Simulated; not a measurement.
# Ag3Ca3As3, a composed functional: a self-consistent calculation at fixed positions

Program: an electronic-structure code (development build), plane waves with its own PAW datasets. The cell is disordered. It was generated, and needn't be a real material.

## Input

Lengths are in Å, energies in eV and positions fractional. Keys for the starting density, mixing and convergence are left out.

```yaml
crystal:
  lattice:
    - [7.218344, 0.44312, 0.139729]
    - [-0.480148, 4.913349, -0.136879]
    - [-0.287298, 0.108781, 5.613167]
  atoms:
    - { symbol: Ag, position: [0.328259, 0.613499, 0.521905] }
    - { symbol: Ag, position: [0.696926, 0.929881, 0.552251] }
    - { symbol: Ag, position: [0.068493, 0.008582, 0.434574] }
    - { symbol: Ca, position: [0.312721, 0.0531, 0.872682] }
    - { symbol: Ca, position: [0.585831, 0.619051, 0.107441] }
    - { symbol: Ca, position: [0.894116, 0.443269, 0.708512] }
    - { symbol: As, position: [0.185483, 0.544153, 0.048113] }
    - { symbol: As, position: [0.924316, 0.905299, 0.007202] }
    - { symbol: As, position: [0.41465, 0.15217, 0.347473] }
kpoints:
  mp_grid: { grid: [3, 4, 3], shift: [0.5, 0.0, 0.0] }
magnetization:
  spin_polarized: false
scf:
  occupations: { method: fermi_dirac }
  lower_state_search: "off"
hamiltonian:
  pseudopotentials: { kind: paw }
  xc:
    exchange: { pbe: { weight: 1.0, kappa: 1.09, mu: 0.1902 } }
    correlation: pbe
basis:
  ecutwfc: 420
```

## Result

- Free energy: -42678.7123 eV per cell, -4742.0791 eV per atom (its zero depends on the PAW datasets)
- Energy extrapolated to zero smearing: -42678.6438 eV per cell
- Valence electrons: 132
- k-points at the start of the run: 19
- Spin: not polarised

Electrons near each atom are the smooth valence density's integral over a sphere (radii in Å: Ag 1.40, Ca 1.40, As 1.40). The spheres may overlap, only waves up to 11 Å⁻¹ are summed, and the values aren't ionic charges.

| Atom | Electrons |
|---|---|
| Ag 1 | 18.10 |
| Ag 2 | 18.11 |
| Ag 3 | 18.12 |
| Ca 4 | 8.64 |
| Ca 5 | 8.53 |
| Ca 6 | 8.53 |
| As 7 | 14.10 |
| As 8 | 14.04 |
| As 9 | 14.17 |

Long-wave Fourier components of the smooth valence density, as the integral over the cell of the density times exp(-iG·r), in electrons:

| h k l | d, Å | Re | Im |
|---|---|---|---|
| 1 0 0 | 7.225 | 3.84 | -18.0 |
| 0 0 1 | 5.619 | -19.6 | -5.71 |
| 0 1 0 | 4.935 | 18.7 | 16.9 |
| 1 0 -1 | 4.503 | 23.5 | -4.89 |
| 1 0 1 | 4.371 | 1.71 | 6.91 |
| 1 -1 0 | 4.147 | 15.6 | 12.7 |
| 1 1 0 | 4.007 | 3.76 | 18.4 |
| 0 1 -1 | 3.716 | -13.9 | 6.93 |
| 0 1 1 | 3.700 | -20.9 | -1.19 |
| 2 0 0 | 3.612 | -5.59 | 8.42 |
| 1 -1 -1 | 3.359 | 8.12 | 1.14 |
| 1 -1 1 | 3.315 | -6.99 | -23.3 |
| 1 1 -1 | 3.295 | -11.3 | 7.33 |
| 1 1 1 | 3.231 | -0.35 | -2.39 |

This state isn't known to be the ground state.
